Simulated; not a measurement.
# I2Zn, PBE: a self-consistent calculation at fixed positions

Program: an electronic-structure code (development build), plane waves with its own PAW datasets. The cell is a crystal's, with a point defect. It was generated, and needn't be a real material.

## Input

Lengths are in Å, energies in eV and positions fractional. Keys for the starting density, mixing and convergence are left out.

```yaml
crystal:
  lattice:
    - [4.183111, -0.001356, 0.002133]
    - [-2.092729, 3.619662, -0.001961]
    - [-2.08835, 1.205264, 7.048071]
  atoms:
    - { symbol: I, position: [0.054479, 0.047015, 0.987562] }
    - { symbol: Zn, position: [0.19242, 0.679791, 0.784268] }
    - { symbol: I, position: [0.717154, 0.260305, 0.248646] }
kpoints:
  mp_grid: { grid: [5, 5, 3], shift: [0.5, 0.5, 0.5] }
magnetization:
  spin_polarized: false
scf:
  occupations: { method: fermi_dirac }
  lower_state_search: "off"
hamiltonian:
  pseudopotentials: { kind: paw }
  xc: pbe
basis:
  ecutwfc: 420
```

## Result

- Free energy: -18342.9282 eV per cell, -6114.3094 eV per atom (its zero depends on the PAW datasets)
- Energy extrapolated to zero smearing: -18342.9147 eV per cell
- Valence electrons: 46
- k-points at the start of the run: 38
- Spin: not polarised

Electrons near each atom are the smooth valence density's integral over a sphere (radii in Å: I 1.40, Zn 1.40). The spheres may overlap, only waves up to 11 Å⁻¹ are summed, and the values aren't ionic charges.

| Atom | Electrons |
|---|---|
| I 1 | 15.13 |
| Zn 2 | 11.00 |
| I 3 | 15.14 |

Long-wave Fourier components of the smooth valence density, as the integral over the cell of the density times exp(-iG·r), in electrons:

| h k l | d, Å | Re | Im |
|---|---|---|---|
| 0 0 1 | 7.049 | 17.6 | -3.34 |
| 1 -1 -1 | 3.570 | 13.2 | -3.59 |
| 1 0 0 | 3.569 | 11.6 | -1.00 |
| 0 1 0 | 3.567 | 6.36 | -6.69 |
| 0 0 2 | 3.525 | -8.47 | 5.59 |
| 1 -1 0 | 3.428 | -8.57 | -2.72 |
| 1 0 -1 | 3.425 | -8.32 | -11.7 |
| 0 1 1 | 3.424 | -9.00 | -3.69 |
| 1 0 1 | 2.988 | 27.9 | 0.77 |
| 0 1 -1 | 2.987 | 26.0 | 0.66 |
| 1 -1 -2 | 2.987 | 27.4 | 3.34 |
| 1 -1 1 | 2.753 | 4.31 | 1.64 |
| 1 0 -2 | 2.750 | 4.13 | -8.05 |
| 0 1 2 | 2.749 | 9.65 | 0.05 |

This state isn't known to be the ground state.
